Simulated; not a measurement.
# O6W2, BLYP +U: a self-consistent calculation at fixed positions

Program: an electronic-structure code (development build), plane waves with its own PAW datasets. The cell is strained, with displaced atoms. It was generated, and needn't be a real material.

## Input

Lengths are in Å, energies in eV and positions fractional. Keys for the starting density, mixing and convergence are left out.

```yaml
crystal:
  lattice:
    - [5.61499458, -0.0005192, 0.00107634]
    - [-0.0005192, 5.62456263, -0.01509323]
    - [0.00072524, -0.01016987, 3.76817123]
  atoms:
    - { symbol: O, position: [0.25275931, 0.25250053, 0.48190554] }
    - { symbol: O, position: [0.74497106, 0.75508706, 0.53254108] }
    - { symbol: W, position: [0.2505215, 0.24748792, 0.93037608] }
    - { symbol: W, position: [0.77539564, 0.75127632, 0.06095669] }
    - { symbol: O, position: [8.33e-06, 0.98797259, 0.99475276] }
    - { symbol: O, position: [0.49473589, 0.00333243, 0.99877806] }
    - { symbol: O, position: [0.49511254, 0.49683648, 0.98427107] }
    - { symbol: O, position: [0.0142087, 0.49913305, 0.99457873] }
kpoints:
  mp_grid: { grid: [3, 3, 5], shift: [0.5, 0.5, 0.0] }
magnetization:
  spin_polarized: true
scf:
  occupations: { method: fermi_dirac }
hamiltonian:
  pseudopotentials: { kind: paw }
  xc: blyp
  hubbard:
    projectors: all-electron-ortho-atomic
    sites: [{ species: W, l: d, u_eff: 3.87 }, { species: O, l: p, u_eff: 5.5 }]
    double_counting: amf
basis:
  ecutwfc: 420
```

## Result

- Free energy: -24236.6796 eV per cell, -3029.5850 eV per atom (its zero depends on the PAW datasets)
- Energy extrapolated to zero smearing: -24236.6787 eV per cell
- Valence electrons: 64
- k-points at the start of the run: 23
- Spin: collinear, with every site's spin moment under 0.01 μB

Electrons near each atom are the smooth valence density's integral over a sphere (radii in Å: O 0.95, W 1.40). The spheres may overlap, only waves up to 11 Å⁻¹ are summed, and the values aren't ionic charges.

| Atom | Electrons |
|---|---|
| O 1 | 5.92 |
| O 2 | 5.84 |
| W 3 | 13.40 |
| W 4 | 13.08 |
| O 5 | 5.76 |
| O 6 | 5.66 |
| O 7 | 5.64 |
| O 8 | 5.73 |

Long-wave Fourier components of the smooth valence density, as its integral over the cell times exp(-iG·r), in electrons:

| h k l | d, Å | Re | Im |
|---|---|---|---|
| 0 1 0 | 5.625 | 0.31 | 0.15 |
| 1 0 0 | 5.615 | 1.30 | -1.02 |
| 1 -1 0 | 3.974 | 28.0 | -1.36 |
| 1 1 0 | 3.973 | -28.0 | 2.63 |
| 0 0 1 | 3.768 | 26.1 | 1.78 |
| 0 1 -1 | 3.138 | -4.42 | 0.70 |
| 1 0 1 | 3.129 | 5.78 | -1.24 |
| 1 0 -1 | 3.128 | -3.21 | 0.08 |
| 0 1 1 | 3.123 | 4.58 | -0.03 |
| 0 2 0 | 2.812 | -4.58 | 1.02 |
| 2 0 0 | 2.808 | -4.26 | 1.86 |
| 1 -1 1 | 2.740 | 2.89 | -0.28 |
| 1 1 -1 | 2.739 | -3.68 | 2.04 |
| 1 1 1 | 2.729 | -2.85 | 1.27 |

This state isn't known to be the ground state.
